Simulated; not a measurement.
# Co2O4H2, r2SCAN: a self-consistent calculation at fixed positions

Program: an electronic-structure code (development build), plane waves with its own PAW datasets. The cell is a known structure type with other elements put in, at an estimated volume. It was generated, and needn't be a real material.

## Input

Lengths are in Å, energies in eV and positions fractional. Keys for the starting density, mixing and convergence are left out.

```yaml
crystal:
  lattice:
    - [2.78904933, 0.0, 0.0]
    - [1.39452467, -5.93497235, 0.0]
    - [0.0, 0.0, -3.59686479]
  atoms:
    - { symbol: Co, position: [0.6834, 0.6332, 0.75] }
    - { symbol: Co, position: [0.3166, 0.3668, 0.25] }
    - { symbol: O, position: [0.2901, 0.4198, 0.7687] }
    - { symbol: O, position: [0.7099, 0.5802, 0.2687] }
    - { symbol: O, position: [0.0818, 0.8364, 0.7656] }
    - { symbol: O, position: [0.9182, 0.1636, 0.2656] }
    - { symbol: H, position: [0.0202, 0.9596, 0.6196] }
    - { symbol: H, position: [0.9798, 0.0404, 0.1196] }
kpoints:
  mp_grid: { grid: [7, 3, 5], shift: [0.0, 0.5, 0.0] }
magnetization:
  spin_polarized: false
scf:
  occupations: { method: fermi_dirac, width: 0.0176 }
  lower_state_search: "off"
hamiltonian:
  pseudopotentials: { kind: paw }
  xc: r2scan
basis:
  ecutwfc: 500
```

## Result

- Free energy: -12567.7543 eV per cell, -1570.9693 eV per atom (its zero depends on the PAW datasets)
- Energy extrapolated to zero smearing: -12567.7543 eV per cell
- Valence electrons: 60
- k-points at the start of the run: 33
- Spin: not polarised

Electrons near each atom are the smooth valence density's integral over a sphere (radii in Å: Co 1.39, O 0.95, H 0.66). The spheres may overlap, only waves up to 11 Å⁻¹ are summed, and the values aren't ionic charges.

| Atom | Electrons |
|---|---|
| Co 1 | 18.61 |
| Co 2 | 18.61 |
| O 3 | 5.88 |
| O 4 | 5.88 |
| O 5 | 6.04 |
| O 6 | 6.04 |
| H 7 | 1.26 |
| H 8 | 1.26 |

Long-wave Fourier components of the smooth valence density, as the integral over the cell of the density times exp(-iG·r), in electrons:

| h k l | d, Å | Re | Im |
|---|---|---|---|
| 0 1 0 | 5.935 | -23.1 | 0.00 |
| 0 1 1 | 3.076 | -22.3 | 0.05 |
| 0 1 -1 | 3.076 | 22.3 | 0.05 |
| 0 2 0 | 2.967 | -1.15 | 0.00 |
| 1 0 0 | 2.715 | -3.39 | 0.00 |
| 1 1 0 | 2.715 | -3.39 | 0.00 |
| 0 2 1 | 2.289 | 8.48 | 1.11 |
| 0 2 -1 | 2.289 | -8.48 | 1.11 |
| 1 -1 0 | 2.280 | 26.0 | 0.00 |
| 1 2 0 | 2.280 | 26.0 | 0.00 |
| 1 0 1 | 2.167 | -8.82 | -1.03 |
| 1 0 -1 | 2.167 | 8.82 | -1.03 |
| 1 1 1 | 2.167 | 8.82 | 1.03 |
| 1 1 -1 | 2.167 | -8.82 | 1.03 |

This state isn't known to be the ground state. Spin polarisation was switched off, and a magnetic state may lie much lower.
